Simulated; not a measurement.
# SmNi2Si2, PBE: a self-consistent calculation at fixed positions

Program: an electronic-structure code (development build), plane waves with its own PAW datasets. The cell is strained, with displaced atoms. It was generated, and needn't be a real material.

## Input

Lengths are in Å, energies in eV and positions fractional. Keys for the starting density, mixing and convergence are left out.

```yaml
crystal:
  lattice:
    - [0.00521, 3.982977, 0.01857]
    - [3.971912, 0.00521, -0.003381]
    - [1.992611, 1.971847, -4.75683]
  atoms:
    - { symbol: Sm, position: [0.006804, 0.019588, 0.986535] }
    - { symbol: Ni, position: [0.778063, 0.277571, 0.494726] }
    - { symbol: Ni, position: [0.259302, 0.735405, 0.487754] }
    - { symbol: Si, position: [0.381502, 0.378691, 0.250542] }
    - { symbol: Si, position: [0.637773, 0.638226, 0.706549] }
kpoints:
  mp_grid: { grid: [5, 5, 4], shift: [0.5, 0.5, 0.5] }
magnetization:
  spin_polarized: false
scf:
  occupations: { method: fermi_dirac }
  lower_state_search: "off"
hamiltonian:
  pseudopotentials: { kind: paw }
  xc: pbe
basis:
  ecutwfc: 420
```

## Result

- Free energy: -21194.8784 eV per cell, -4238.9757 eV per atom (its zero depends on the PAW datasets)
- Energy extrapolated to zero smearing: -21194.4689 eV per cell
- Valence electrons: 60
- k-points at the start of the run: 50
- Spin: not polarised

Electrons near each atom are the smooth valence density's integral over a sphere (radii in Å: Sm 1.40, Ni 1.38, Si 1.40). The spheres may overlap, only waves up to 11 Å⁻¹ are summed, and the values aren't ionic charges.

| Atom | Electrons |
|---|---|
| Sm 1 | 13.76 |
| Ni 2 | 18.14 |
| Ni 3 | 18.14 |
| Si 4 | 3.74 |
| Si 5 | 3.94 |

Long-wave Fourier components of the smooth valence density, as its integral over the cell times exp(-iG·r), in electrons:

| h k l | d, Å | Re | Im |
|---|---|---|---|
| 0 0 1 | 4.764 | -20.5 | -0.82 |
| 1 0 0 | 3.687 | 9.66 | -0.50 |
| 0 1 1 | 3.668 | 12.7 | -0.52 |
| 0 1 0 | 3.664 | 3.91 | -0.99 |
| 1 0 1 | 3.663 | 5.76 | 0.42 |
| 1 1 1 | 2.816 | -15.9 | 2.07 |
| 1 -1 0 | 2.809 | -16.5 | 2.66 |
| 1 0 -1 | 2.495 | 6.94 | -0.90 |
| 0 1 2 | 2.483 | 3.55 | 0.22 |
| 0 1 -1 | 2.478 | 10.4 | -1.85 |
| 1 0 2 | 2.472 | 10.3 | 1.05 |
| 1 1 0 | 2.430 | 30.0 | -4.86 |
| 1 -1 -1 | 2.428 | 30.4 | -3.18 |
| 1 1 2 | 2.419 | 29.9 | -1.16 |

This state isn't known to be the ground state.
